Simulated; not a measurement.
# CsIO3, PBE: a self-consistent calculation at fixed positions

Program: an electronic-structure code (development build), plane waves with its own PAW datasets. The cell is a known structure type with other elements put in, then strained and with its atoms displaced. It was generated, and needn't be a real material.

## Input

Lengths are in Å, energies in eV and positions fractional. Keys for the starting density, mixing and convergence are left out.

```yaml
crystal:
  lattice:
    - [4.516885, -0.036175, 0.06538]
    - [-0.036175, 4.551728, 0.061826]
    - [0.06538, 0.061826, 4.464524]
  atoms:
    - { symbol: Cs, position: [0.052554, 0.983158, 0.973434] }
    - { symbol: I, position: [0.475862, 0.478248, 0.508458] }
    - { symbol: O, position: [0.526143, 0.498495, 0.993519] }
    - { symbol: O, position: [0.026903, 0.517228, 0.489884] }
    - { symbol: O, position: [0.518888, 0.981625, 0.510074] }
kpoints:
  mp_grid: { grid: [4, 4, 4], shift: [0.0, 0.5, 0.0] }
magnetization:
  spin_polarized: false
scf:
  occupations: { method: fermi_dirac, width: 0.0388 }
  lower_state_search: "off"
hamiltonian:
  pseudopotentials: { kind: paw }
  xc: pbe
basis:
  ecutwfc: 420
```

## Result

- Free energy: -14881.1296 eV per cell, -2976.2259 eV per atom (its zero depends on the PAW datasets)
- Energy extrapolated to zero smearing: -14881.1295 eV per cell
- Valence electrons: 44
- k-points at the start of the run: 32
- Spin: not polarised

Electrons near each atom are the smooth valence density's integral over a sphere (radii in Å: Cs 1.40, I 1.40, O 0.95). The spheres may overlap, only waves up to 11 Å⁻¹ are summed, and the values aren't ionic charges.

| Atom | Electrons |
|---|---|
| Cs 1 | 6.74 |
| I 2 | 14.82 |
| O 3 | 5.50 |
| O 4 | 5.52 |
| O 5 | 5.47 |

Long-wave Fourier components of the smooth valence density, as the integral over the cell of the density times exp(-iG·r), in electrons:

| h k l | d, Å | Re | Im |
|---|---|---|---|
| 0 1 0 | 4.550 | -12.6 | -0.03 |
| 1 0 0 | 4.515 | -12.8 | -3.05 |
| 0 0 1 | 4.462 | -12.7 | 1.77 |
| 1 -1 0 | 3.232 | 8.90 | -0.73 |
| 0 1 1 | 3.231 | 8.99 | 1.11 |
| 1 0 1 | 3.221 | 9.00 | 0.70 |
| 1 1 0 | 3.179 | 8.62 | 2.76 |
| 0 1 -1 | 3.142 | 8.67 | 0.28 |
| 1 0 -1 | 3.128 | 8.41 | 2.26 |
| 1 1 1 | 2.639 | 5.60 | -3.79 |
| 1 -1 1 | 2.619 | 5.16 | -1.93 |
| 1 -1 -1 | 2.616 | 4.87 | -3.85 |
| 1 1 -1 | 2.541 | 5.16 | -5.44 |
| 0 2 0 | 2.275 | 18.9 | 2.46 |

This state isn't known to be the ground state.
